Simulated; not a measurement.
# BiBa2As2, PBE: a self-consistent calculation at fixed positions

Program: an electronic-structure code (development build), plane waves with its own PAW datasets. The cell is a known structure type with other elements put in, at an estimated volume. It was generated, and needn't be a real material.

## Input

Lengths are in Å, energies in eV and positions fractional. Keys for the starting density, mixing and convergence are left out.

```yaml
crystal:
  lattice:
    - [-2.340815, 3.747078, 4.825317]
    - [4.681629, 0.0, 0.0]
    - [2.340815, 3.747078, -4.825317]
  atoms:
    - { symbol: Bi, position: [0.0, 0.0, 0.0] }
    - { symbol: Ba, position: [0.72021, 0.22021, 0.27979] }
    - { symbol: Ba, position: [0.27979, 0.77979, 0.72021] }
    - { symbol: As, position: [0.7016, 0.5, 0.7016] }
    - { symbol: As, position: [0.2984, 0.5, 0.2984] }
kpoints:
  mp_grid: { grid: [3, 4, 3], shift: [0.0, 0.5, 0.0] }
magnetization:
  spin_polarized: false
scf:
  occupations: { method: fermi_dirac }
  lower_state_search: "off"
hamiltonian:
  pseudopotentials: { kind: paw }
  xc: pbe
basis:
  ecutwfc: 420
```

## Result

- Free energy: -34012.2520 eV per cell, -6802.4504 eV per atom (its zero depends on the PAW datasets)
- Energy extrapolated to zero smearing: -34012.2113 eV per cell
- Valence electrons: 65
- k-points at the start of the run: 12
- Spin: not polarised

Electrons near each atom are the smooth valence density's integral over a sphere (radii in Å: Bi 1.40, Ba 1.40, As 1.40). The spheres may overlap, only waves up to 11 Å⁻¹ are summed, and the values aren't ionic charges.

| Atom | Electrons |
|---|---|
| Bi 1 | 12.79 |
| Ba 2 | 7.36 |
| Ba 3 | 7.36 |
| As 4 | 13.86 |
| As 5 | 13.86 |

Long-wave Fourier components of the smooth valence density, as its integral over the cell times exp(-iG·r), in electrons:

| h k l | d, Å | Re | Im |
|---|---|---|---|
| 0 0 1 | 5.919 | 1.74 | 0.00 |
| 1 0 0 | 5.919 | 1.74 | 0.00 |
| 1 0 -1 | 4.825 | 25.1 | 0.00 |
| 0 1 0 | 4.212 | -11.6 | 0.00 |
| 1 -1 -1 | 4.212 | -11.6 | 0.00 |
| 0 1 1 | 3.970 | 7.00 | 0.00 |
| 1 -1 0 | 3.970 | 7.00 | 0.00 |
| 1 0 1 | 3.747 | 0.46 | 0.00 |
| 1 -1 -2 | 3.066 | 20.7 | 0.00 |
| 0 1 -1 | 3.066 | 20.7 | 0.00 |
| 1 1 0 | 3.066 | 20.7 | 0.00 |
| 2 -1 -1 | 3.066 | 20.7 | 0.00 |
| 0 0 2 | 2.959 | -14.9 | 0.00 |
| 2 0 0 | 2.959 | -14.9 | 0.00 |

This state isn't known to be the ground state.
